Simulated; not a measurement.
# CsTa3O10Ca2, r2SCAN: a self-consistent calculation at fixed positions

Program: an electronic-structure code (development build), plane waves with its own PAW datasets. The cell matches entry 1522043 of the Crystallography Open Database, at 1.000 times its volume per atom.

## Input

Lengths are in Å, energies in eV and positions fractional. Keys for the starting density, mixing and convergence are left out.

```yaml
crystal:
  lattice:
    - [3.8659, 0.0, 0.0]
    - [0.0, 3.8659, 0.0]
    - [0.0, 0.0, 15.2538]
  atoms:
    - { symbol: Cs, position: [0.5, 0.5, 0.5] }
    - { symbol: Ta, position: [0.0, 0.0, 0.0] }
    - { symbol: Ta, position: [0.0, 0.0, 0.2788] }
    - { symbol: Ta, position: [0.0, 0.0, 0.7212] }
    - { symbol: O, position: [0.0, 0.5, 0.255] }
    - { symbol: O, position: [0.5, 0.0, 0.255] }
    - { symbol: O, position: [0.0, 0.5, 0.745] }
    - { symbol: O, position: [0.5, 0.0, 0.745] }
    - { symbol: O, position: [0.0, 0.0, 0.125] }
    - { symbol: O, position: [0.0, 0.0, 0.875] }
    - { symbol: O, position: [0.0, 0.0, 0.391] }
    - { symbol: O, position: [0.0, 0.0, 0.609] }
    - { symbol: Ca, position: [0.5, 0.5, 0.146] }
    - { symbol: Ca, position: [0.5, 0.5, 0.854] }
    - { symbol: O, position: [0.0, 0.5, 0.0] }
    - { symbol: O, position: [0.5, 0.0, 0.0] }
kpoints:
  mp_grid: { grid: [5, 5, 2], shift: [0.0, 0.0, 0.0] }
magnetization:
  spin_polarized: false
scf:
  occupations: { method: methfessel_paxton, width: 0.0685 }
  lower_state_search: "off"
hamiltonian:
  pseudopotentials: { kind: paw }
  xc: r2scan
basis:
  ecutwfc: 500
```

## Result

- Free energy: -44871.9592 eV per cell, -2804.4974 eV per atom (its zero depends on the PAW datasets)
- Energy extrapolated to zero smearing: -44871.9592 eV per cell
- Valence electrons: 128
- k-points at the start of the run: 12
- Spin: not polarised

Electrons near each atom are the smooth valence density's integral over a sphere (radii in Å: Cs 1.40, Ta 1.40, O 0.95, Ca 1.40). The spheres may overlap, only waves up to 11 Å⁻¹ are summed, and the values aren't ionic charges.

| Atom | Electrons |
|---|---|
| Cs 1 | 6.69 |
| Ta 2 | 12.45 |
| Ta 3 | 12.43 |
| Ta 4 | 12.43 |
| O 5 | 5.87 |
| O 6 | 5.87 |
| O 7 | 5.87 |
| O 8 | 5.87 |
| O 9 | 5.81 |
| O 10 | 5.81 |
| O 11 | 5.85 |
| O 12 | 5.85 |
| Ca 13 | 8.35 |
| Ca 14 | 8.35 |
| O 15 | 5.89 |
| O 16 | 5.89 |

Long-wave Fourier components of the smooth valence density, as its integral over the cell times exp(-iG·r), in electrons:

| h k l | d, Å | Re | Im |
|---|---|---|---|
| 0 0 1 | 15.254 | 21.6 | 0.00 |
| 0 0 2 | 7.627 | -16.3 | 0.00 |
| 0 0 3 | 5.085 | 10.0 | 0.00 |
| 0 1 0 | 3.866 | 27.3 | 0.00 |
| 1 0 0 | 3.866 | 27.3 | 0.00 |
| 0 0 4 | 3.813 | 23.9 | 0.00 |
| 0 1 1 | 3.747 | 0.75 | 0.00 |
| 0 1 -1 | 3.747 | 0.75 | 0.00 |
| 1 0 1 | 3.747 | 0.75 | 0.00 |
| 1 0 -1 | 3.747 | 0.75 | 0.00 |
| 0 1 2 | 3.448 | -4.99 | 0.00 |
| 0 1 -2 | 3.448 | -4.99 | 0.00 |
| 1 0 2 | 3.448 | -4.99 | 0.00 |
| 1 0 -2 | 3.448 | -4.99 | 0.00 |

This state isn't known to be the ground state.
